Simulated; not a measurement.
# SrMgF3, PBE: a self-consistent calculation at fixed positions

Program: an electronic-structure code (development build), plane waves with its own PAW datasets. The cell is a known structure type with other elements put in, then strained and with its atoms displaced. It was generated, and needn't be a real material.

## Input

Lengths are in Å, energies in eV and positions fractional. Keys for the starting density, mixing and convergence are left out.

```yaml
crystal:
  lattice:
    - [3.886814, -0.057769, -0.046868]
    - [-0.057769, 4.06032, -0.066639]
    - [-0.046868, -0.066639, 3.898164]
  atoms:
    - { symbol: Sr, position: [0.50886, 0.4971, 0.516597] }
    - { symbol: Mg, position: [0.979056, 0.903296, 0.988613] }
    - { symbol: F, position: [0.529895, 0.977892, 0.005092] }
    - { symbol: F, position: [0.993, 0.520348, 0.996402] }
    - { symbol: F, position: [0.959744, 0.957957, 0.448797] }
kpoints:
  mp_grid: { grid: [5, 5, 5], shift: [0.5, 0.5, 0.0] }
magnetization:
  spin_polarized: false
scf:
  occupations: { method: fermi_dirac }
  lower_state_search: "off"
hamiltonian:
  pseudopotentials: { kind: paw }
  xc: pbe
basis:
  ecutwfc: 420
```

## Result

- Free energy: -7896.8512 eV per cell, -1579.3702 eV per atom (its zero depends on the PAW datasets)
- Energy extrapolated to zero smearing: -7896.8206 eV per cell
- Valence electrons: 41
- k-points at the start of the run: 63
- Spin: not polarised

Electrons near each atom are the smooth valence density's integral over a sphere (radii in Å: Sr 1.40, Mg 1.40, F 0.96). The spheres may overlap, only waves up to 11 Å⁻¹ are summed, and the values aren't ionic charges.

| Atom | Electrons |
|---|---|
| Sr 1 | 8.15 |
| Mg 2 | 11.84 |
| F 3 | 6.79 |
| F 4 | 6.87 |
| F 5 | 6.79 |

Long-wave Fourier components of the smooth valence density, as its integral over the cell times exp(-iG·r), in electrons:

| h k l | d, Å | Re | Im |
|---|---|---|---|
| 0 1 0 | 4.057 | 6.18 | 7.70 |
| 0 0 1 | 3.896 | 8.22 | -0.81 |
| 1 0 0 | 3.885 | 7.77 | 4.31 |
| 0 1 -1 | 2.859 | 4.93 | 6.17 |
| 1 -1 0 | 2.849 | 5.51 | -2.78 |
| 1 0 -1 | 2.785 | 5.84 | 1.95 |
| 1 1 0 | 2.765 | 3.29 | 7.81 |
| 0 1 1 | 2.763 | 5.12 | 2.17 |
| 1 0 1 | 2.717 | 6.42 | -0.62 |
| 1 -1 1 | 2.306 | -10.5 | -2.65 |
| 1 1 -1 | 2.300 | -11.9 | 3.43 |
| 1 -1 -1 | 2.293 | -11.0 | -1.20 |
| 1 1 1 | 2.213 | -10.5 | 2.23 |
| 0 2 0 | 2.029 | 15.9 | 7.68 |

This state isn't known to be the ground state.
